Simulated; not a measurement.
# CH3, a composed functional: a self-consistent calculation at fixed positions

Program: an electronic-structure code (development build), plane waves with its own PAW datasets. The system is an isolated atom, molecule or cluster in a periodic box.

## Input

Lengths are in Å, energies in eV and positions fractional. Keys for the starting density, mixing and convergence are left out.

```yaml
crystal:
  lattice:
    - [9.867156, 0.0, 0.0]
    - [0.0, 9.972652, 0.0]
    - [0.0, 0.0, 8.861849]
  atoms:
    - { symbol: C, position: [0.496774062, 0.532526186, 0.534663042], spin: 1.0 }
    - { symbol: H, position: [0.58590304, 0.5733056, 0.488319891], spin: 0.0 }
    - { symbol: H, position: [0.495731903, 0.4266944, 0.54668811], spin: 0.0 }
    - { symbol: H, position: [0.41409696, 0.561023013, 0.45331189], spin: 0.0 }
kpoints:
  mp_grid: { grid: [1, 1, 1], shift: [0.0, 0.0, 0.0] }
magnetization:
  spin_polarized: true
scf:
  occupations: { method: fermi_dirac }
hamiltonian:
  pseudopotentials: { kind: paw }
  xc: { exchange: r2scan, correlation: pbesol }
basis:
  ecutwfc: 500
```

## Result

- Free energy: -299.5517 eV per cell, -74.8879 eV per atom (its zero depends on the PAW datasets)
- Energy extrapolated to zero smearing: -299.5517 eV per cell
- Valence electrons: 7
- k-points at the start of the run: 1
- Spin: collinear
- Total spin moment of the cell: about 1.0 μB

Electrons near each atom are the smooth valence density's integral over a sphere (radii in Å: C 1.06, H 0.66). The spheres may overlap, only waves up to 11 Å⁻¹ are summed, and the values aren't ionic charges. The spin moments are the program's own, from other spheres that don't overlap.

| Atom | Electrons | Spin moment, μB |
|---|---|---|
| C 1 | 4.23 | 0.17 |
| H 2 | 0.93 | 0.00 |
| H 3 | 0.91 | 0.00 |
| H 4 | 0.84 | 0.00 |

Long-wave Fourier components of the smooth valence density, as its integral over the cell times exp(-iG·r), in electrons:

| h k l | d, Å | Re | Im |
|---|---|---|---|
| 0 1 0 | 9.973 | -6.35 | 1.16 |
| 1 0 0 | 9.867 | -6.42 | -0.12 |
| 0 0 1 | 8.862 | -6.41 | 0.81 |
| 1 1 0 | 7.014 | 5.81 | -0.89 |
| 1 -1 0 | 7.014 | 5.84 | 1.12 |
| 0 1 1 | 6.624 | 5.87 | -1.81 |
| 0 1 -1 | 6.624 | 5.78 | -0.33 |
| 1 0 1 | 6.593 | 5.81 | -0.71 |
| 1 0 -1 | 6.593 | 5.95 | 0.88 |
| 1 1 1 | 5.500 | -5.30 | 1.54 |
| 1 1 -1 | 5.500 | -5.35 | 0.14 |
| 1 -1 1 | 5.500 | -5.27 | -0.26 |
| 1 -1 -1 | 5.500 | -5.47 | -1.78 |
| 0 2 0 | 4.986 | 4.70 | -1.91 |

This state isn't known to be the ground state.
